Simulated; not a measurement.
# Pt3SeRe, revPBE: a self-consistent calculation at fixed positions

Program: an electronic-structure code (development build), plane waves with its own PAW datasets. The cell is a known structure type with other elements put in, at an estimated volume. It was generated, and needn't be a real material.

## Input

Lengths are in Å, energies in eV and positions fractional. Keys for the starting density, mixing and convergence are left out.

```yaml
crystal:
  lattice:
    - [4.0296669, 0.0, 0.0]
    - [0.0, 4.0296669, 0.0]
    - [0.0, 0.0, 5.09895745]
  atoms:
    - { symbol: Pt, position: [0.5, 0.5, 0.1059] }
    - { symbol: Se, position: [0.5, 0.5, 0.662] }
    - { symbol: Pt, position: [0.0, 0.5, 0.5] }
    - { symbol: Pt, position: [0.5, 0.0, 0.5] }
    - { symbol: Re, position: [0.0, 0.0, 0.0] }
kpoints:
  mp_grid: { grid: [5, 5, 4], shift: [0.0, 0.0, 0.5] }
magnetization:
  spin_polarized: false
scf:
  occupations: { method: fermi_dirac }
  lower_state_search: "off"
hamiltonian:
  pseudopotentials: { kind: paw }
  xc: revpbe
basis:
  ecutwfc: 420
```

## Result

- Free energy: -53942.4093 eV per cell, -10788.4819 eV per atom (its zero depends on the PAW datasets)
- Energy extrapolated to zero smearing: -53942.3183 eV per cell
- Valence electrons: 85
- k-points at the start of the run: 12
- Spin: not polarised

Electrons near each atom are the smooth valence density's integral over a sphere (radii in Å: Pt 1.40, Se 1.40, Re 1.40). The spheres may overlap, only waves up to 11 Å⁻¹ are summed, and the values aren't ionic charges.

| Atom | Electrons |
|---|---|
| Pt 1 | 17.17 |
| Se 2 | 16.92 |
| Pt 3 | 17.51 |
| Pt 4 | 17.51 |
| Re 5 | 13.12 |

Long-wave Fourier components of the smooth valence density, as its integral over the cell times exp(-iG·r), in electrons:

| h k l | d, Å | Re | Im |
|---|---|---|---|
| 0 0 1 | 5.099 | -13.3 | 2.39 |
| 0 1 0 | 4.030 | -15.4 | 0.00 |
| 1 0 0 | 4.030 | -15.4 | 0.00 |
| 0 1 1 | 3.162 | 5.42 | -2.52 |
| 0 1 -1 | 3.162 | 5.42 | 2.52 |
| 1 0 1 | 3.162 | 5.42 | -2.52 |
| 1 0 -1 | 3.162 | 5.42 | 2.52 |
| 1 1 0 | 2.849 | 7.69 | 0.00 |
| 1 -1 0 | 2.849 | 7.69 | 0.00 |
| 0 0 2 | 2.550 | 22.9 | -17.7 |
| 1 1 1 | 2.487 | 26.1 | 2.58 |
| 1 1 -1 | 2.487 | 26.1 | -2.58 |
| 1 -1 1 | 2.487 | 26.1 | 2.58 |
| 1 -1 -1 | 2.487 | 26.1 | -2.58 |

This state isn't known to be the ground state.
